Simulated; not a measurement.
# Mg2Be4S8, a composed functional: a self-consistent calculation at fixed positions

Program: an electronic-structure code (development build), plane waves with its own PAW datasets. The cell is a known structure type with other elements put in, at an estimated volume. It was generated, and needn't be a real material.

## Input

Lengths are in Å, energies in eV and positions fractional. Keys for the starting density, mixing and convergence are left out.

```yaml
crystal:
  lattice:
    - [0.0, 4.88942, 4.88942]
    - [4.88942, 0.0, 4.88942]
    - [4.88942, 4.88942, 0.0]
  atoms:
    - { symbol: Mg, position: [0.0, 0.0, 0.0] }
    - { symbol: Mg, position: [0.25, 0.25, 0.25] }
    - { symbol: Be, position: [0.625, 0.625, 0.625] }
    - { symbol: Be, position: [0.125, 0.625, 0.625] }
    - { symbol: Be, position: [0.625, 0.625, 0.125] }
    - { symbol: Be, position: [0.625, 0.125, 0.625] }
    - { symbol: S, position: [0.3842, 0.3842, 0.3842] }
    - { symbol: S, position: [0.4026, 0.8658, 0.8658] }
    - { symbol: S, position: [0.3842, 0.3842, 0.8474] }
    - { symbol: S, position: [0.8658, 0.4026, 0.8658] }
    - { symbol: S, position: [0.8474, 0.3842, 0.3842] }
    - { symbol: S, position: [0.8658, 0.8658, 0.8658] }
    - { symbol: S, position: [0.3842, 0.8474, 0.3842] }
    - { symbol: S, position: [0.8658, 0.8658, 0.4026] }
kpoints:
  mp_grid: { grid: [3, 3, 3], shift: [0.0, 0.0, 0.0] }
magnetization:
  spin_polarized: false
scf:
  occupations: { method: fermi_dirac }
  lower_state_search: "off"
hamiltonian:
  pseudopotentials: { kind: paw }
  xc: { exchange: pbe, correlation: lda }
basis:
  ecutwfc: 420
```

## Result

- Free energy: -11612.7070 eV per cell, -829.4791 eV per atom (its zero depends on the PAW datasets)
- Energy extrapolated to zero smearing: -11612.5353 eV per cell
- Valence electrons: 76
- k-points at the start of the run: 4
- Spin: not polarised

Electrons near each atom are the smooth valence density's integral over a sphere (radii in Å: Mg 1.40, Be 1.31, S 1.32). The spheres may overlap, only waves up to 11 Å⁻¹ are summed, and the values aren't ionic charges.

| Atom | Electrons |
|---|---|
| Mg 1 | 9.59 |
| Mg 2 | 9.59 |
| Be 3 | 1.76 |
| Be 4 | 1.76 |
| Be 5 | 1.76 |
| Be 6 | 1.76 |
| S 7 | 5.37 |
| S 8 | 5.37 |
| S 9 | 5.37 |
| S 10 | 5.37 |
| S 11 | 5.37 |
| S 12 | 5.37 |
| S 13 | 5.37 |
| S 14 | 5.37 |

Long-wave Fourier components of the smooth valence density, as its integral over the cell times exp(-iG·r), in electrons:

| h k l | d, Å | Re | Im |
|---|---|---|---|
| 0 0 1 | 5.646 | 4.52 | -4.52 |
| 0 1 0 | 5.646 | 4.52 | -4.52 |
| 1 0 0 | 5.646 | 4.52 | -4.52 |
| 1 1 1 | 5.646 | 4.52 | 4.52 |
| 0 1 -1 | 3.457 | 15.4 | 0.00 |
| 1 0 -1 | 3.457 | 15.4 | 0.00 |
| 1 1 2 | 3.457 | 15.4 | 0.00 |
| 1 -1 0 | 3.457 | 15.4 | 0.00 |
| 1 2 1 | 3.457 | 15.4 | 0.00 |
| 2 1 1 | 3.457 | 15.4 | 0.00 |
| 0 1 2 | 2.948 | 7.34 | 7.34 |
| 0 2 1 | 2.948 | 7.34 | 7.34 |
| 1 0 2 | 2.948 | 7.34 | 7.34 |
| 1 1 -1 | 2.948 | 7.34 | -7.34 |

This state isn't known to be the ground state.
